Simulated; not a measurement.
# DyS2Rb, LDA with spin-orbit coupling: a self-consistent calculation at fixed positions

Program: an electronic-structure code (development build), plane waves with its own PAW datasets. The cell is a known structure type with other elements put in, at an estimated volume. It was generated, and needn't be a real material.

## Input

Lengths are in Å, energies in eV and positions fractional. Keys for the starting density, mixing and convergence are left out.

```yaml
crystal:
  lattice:
    - [1.998663, 3.461778, 0.0]
    - [-1.998663, 3.461778, 0.0]
    - [0.0, -2.307852, 7.584332]
  atoms:
    - { symbol: Dy, position: [0.5, 0.5, 0.5], spin: 5, spin_axis: [0.0, -0.29111, 0.95669] }
    - { symbol: S, position: [0.2308, 0.2308, 0.6924] }
    - { symbol: S, position: [0.7692, 0.7692, 0.3076] }
    - { symbol: Rb, position: [0.0, 0.0, 0.0] }
kpoints:
  mp_grid: { grid: [5, 5, 3], shift: [0.0, 0.0, 0.5] }
magnetization:
  noncollinear: true
  spin_orbit: true
scf:
  occupations: { method: cold, width: 0.0626 }
hamiltonian:
  pseudopotentials: { kind: paw_fr }
  xc: lda
basis:
  ecutwfc: 420
```

## Result

- Free energy: -15319.8204 eV per cell, -3829.9551 eV per atom (its zero depends on the PAW datasets)
- Energy extrapolated to zero smearing: -15319.8230 eV per cell
- Valence electrons: 41
- k-points at the start of the run: 24
- Spin: spinor wavefunctions
- Total spin moment of the cell: about (0.0, -3.8, 3.1) μB

Electrons near each atom are the smooth valence density's integral over a sphere (radii in Å: Dy 1.40, S 1.32, Rb 1.40). The spheres may overlap, only waves up to 11 Å⁻¹ are summed, and the values aren't ionic charges. The spin moments are the program's own, under a smooth weight round each atom that overlaps its neighbours', so an atom can show some of a neighbour's spin and they needn't add up to the total.

| Atom | Electrons | Spin moment (x, y, z), μB |
|---|---|---|
| Dy 1 | 17.79 | 0.00, -3.52, 2.90 |
| S 2 | 5.36 | 0.00, -0.04, 0.03 |
| S 3 | 5.36 | 0.00, -0.04, 0.03 |
| Rb 4 | 7.48 | 0.00, 0.00, 0.00 |

Long-wave Fourier components of the smooth valence density, as its integral over the cell times exp(-iG·r), in electrons:

| h k l | d, Å | Re | Im |
|---|---|---|---|
| 0 0 1 | 7.584 | -14.3 | 0.00 |
| 0 0 2 | 3.792 | 14.2 | 0.00 |
| 0 1 0 | 3.422 | -7.96 | 0.00 |
| 1 0 0 | 3.422 | -7.96 | 0.00 |
| 1 1 -1 | 3.422 | -7.96 | 0.00 |
| 0 1 -1 | 3.312 | 12.0 | 0.00 |
| 1 0 -1 | 3.312 | 12.0 | 0.00 |
| 1 1 0 | 3.312 | 12.0 | 0.00 |
| 0 1 1 | 2.957 | 21.1 | 0.00 |
| 1 0 1 | 2.957 | 21.1 | 0.00 |
| 1 1 -2 | 2.957 | 21.1 | 0.00 |
| 0 1 -2 | 2.755 | -5.51 | 0.00 |
| 1 0 -2 | 2.755 | -5.51 | 0.00 |
| 1 1 1 | 2.755 | -5.50 | 0.00 |

This state isn't known to be the ground state. An open f shell has many self-consistent states, and a run often ends in a higher one.
